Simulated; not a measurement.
# K8Zn8As8, r2SCAN: a self-consistent calculation at fixed positions

Program: an electronic-structure code (development build), plane waves with its own PAW datasets. The cell is disordered. It was generated, and needn't be a real material.

## Input

Lengths are in Å, energies in eV and positions fractional. Keys for the starting density, mixing and convergence are left out.

```yaml
crystal:
  lattice:
    - [9.782097, 2.598346, 2.259507]
    - [0.04159, 8.802868, 0.119362]
    - [-1.858581, 2.227624, 7.522519]
  atoms:
    - { symbol: K, position: [0.351818, 0.660961, 0.140809] }
    - { symbol: K, position: [0.825074, 0.548809, 0.636002] }
    - { symbol: K, position: [0.284645, 0.342415, 0.969526] }
    - { symbol: K, position: [0.762684, 0.659335, 0.167286] }
    - { symbol: K, position: [0.821991, 0.928085, 0.73689] }
    - { symbol: K, position: [0.202038, 0.733824, 0.620817] }
    - { symbol: K, position: [0.268781, 0.136226, 0.421397] }
    - { symbol: K, position: [0.150422, 0.038597, 0.862348] }
    - { symbol: Zn, position: [0.545912, 0.813156, 0.864243] }
    - { symbol: Zn, position: [0.958358, 0.214671, 0.533551] }
    - { symbol: Zn, position: [0.92818, 0.290518, 0.000151] }
    - { symbol: Zn, position: [0.44714, 0.365102, 0.462589] }
    - { symbol: Zn, position: [0.004172, 0.583845, 0.921539] }
    - { symbol: Zn, position: [0.50113, 0.472865, 0.738192] }
    - { symbol: Zn, position: [0.494311, 0.93908, 0.162757] }
    - { symbol: Zn, position: [0.661533, 0.180477, 0.3274] }
    - { symbol: As, position: [0.620997, 0.432591, 0.038488] }
    - { symbol: As, position: [0.011085, 0.703189, 0.344218] }
    - { symbol: As, position: [0.685787, 0.292191, 0.592769] }
    - { symbol: As, position: [0.086703, 0.978491, 0.257634] }
    - { symbol: As, position: [0.13459, 0.415076, 0.593821] }
    - { symbol: As, position: [0.511251, 0.693715, 0.447154] }
    - { symbol: As, position: [0.482759, 0.135452, 0.758042] }
    - { symbol: As, position: [0.566221, 0.939542, 0.528206] }
kpoints:
  mp_grid: { grid: [2, 3, 3], shift: [0.5, 0.0, 0.5] }
magnetization:
  spin_polarized: false
scf:
  occupations: { method: fermi_dirac }
  lower_state_search: "off"
hamiltonian:
  pseudopotentials: { kind: paw }
  xc: r2scan
basis:
  ecutwfc: 500
```

## Result

- Free energy: -77859.0704 eV per cell, -3244.1279 eV per atom (its zero depends on the PAW datasets)
- Energy extrapolated to zero smearing: -77858.9202 eV per cell
- Valence electrons: 288
- k-points at the start of the run: 9
- Spin: not polarised

Electrons near each atom are the smooth valence density's integral over a sphere (radii in Å: K 1.40, Zn 1.40, As 1.40). The spheres may overlap, only waves up to 11 Å⁻¹ are summed, and the values aren't ionic charges.

| Atom | Electrons |
|---|---|
| K 1 | 7.90 |
| K 2 | 7.92 |
| K 3 | 7.89 |
| K 4 | 7.90 |
| K 5 | 7.89 |
| K 6 | 7.89 |
| K 7 | 7.91 |
| K 8 | 7.87 |
| Zn 9 | 11.07 |
| Zn 10 | 10.95 |
| Zn 11 | 10.90 |
| Zn 12 | 11.12 |
| Zn 13 | 11.00 |
| Zn 14 | 11.15 |
| Zn 15 | 11.00 |
| Zn 16 | 11.02 |
| As 17 | 13.87 |
| As 18 | 13.83 |
| As 19 | 14.01 |
| As 20 | 13.84 |
| As 21 | 13.85 |
| As 22 | 13.98 |
| As 23 | 13.90 |
| As 24 | 13.96 |

Long-wave Fourier components of the smooth valence density, as the integral over the cell of the density times exp(-iG·r), in electrons:

| h k l | d, Å | Re | Im |
|---|---|---|---|
| 1 0 0 | 10.017 | -32.1 | 11.4 |
| 0 1 0 | 8.157 | -11.7 | -12.8 |
| 0 0 1 | 7.720 | -35.0 | 13.6 |
| 1 1 0 | 7.293 | -1.35 | -5.62 |
| 0 1 1 | 6.622 | 14.5 | -5.68 |
| 1 0 -1 | 6.177 | 13.3 | 10.4 |
| 1 1 1 | 6.074 | -12.4 | -36.5 |
| 1 0 1 | 6.054 | 4.42 | -10.2 |
| 1 -1 0 | 5.662 | -14.6 | -7.34 |
| 1 -1 -1 | 5.101 | 20.2 | -5.55 |
| 2 0 0 | 5.009 | 63.4 | -38.9 |
| 0 1 -1 | 4.949 | -29.5 | 25.0 |
| 2 1 0 | 4.851 | 5.77 | 7.87 |
| 1 1 -1 | 4.764 | 3.89 | -1.99 |

This state isn't known to be the ground state.
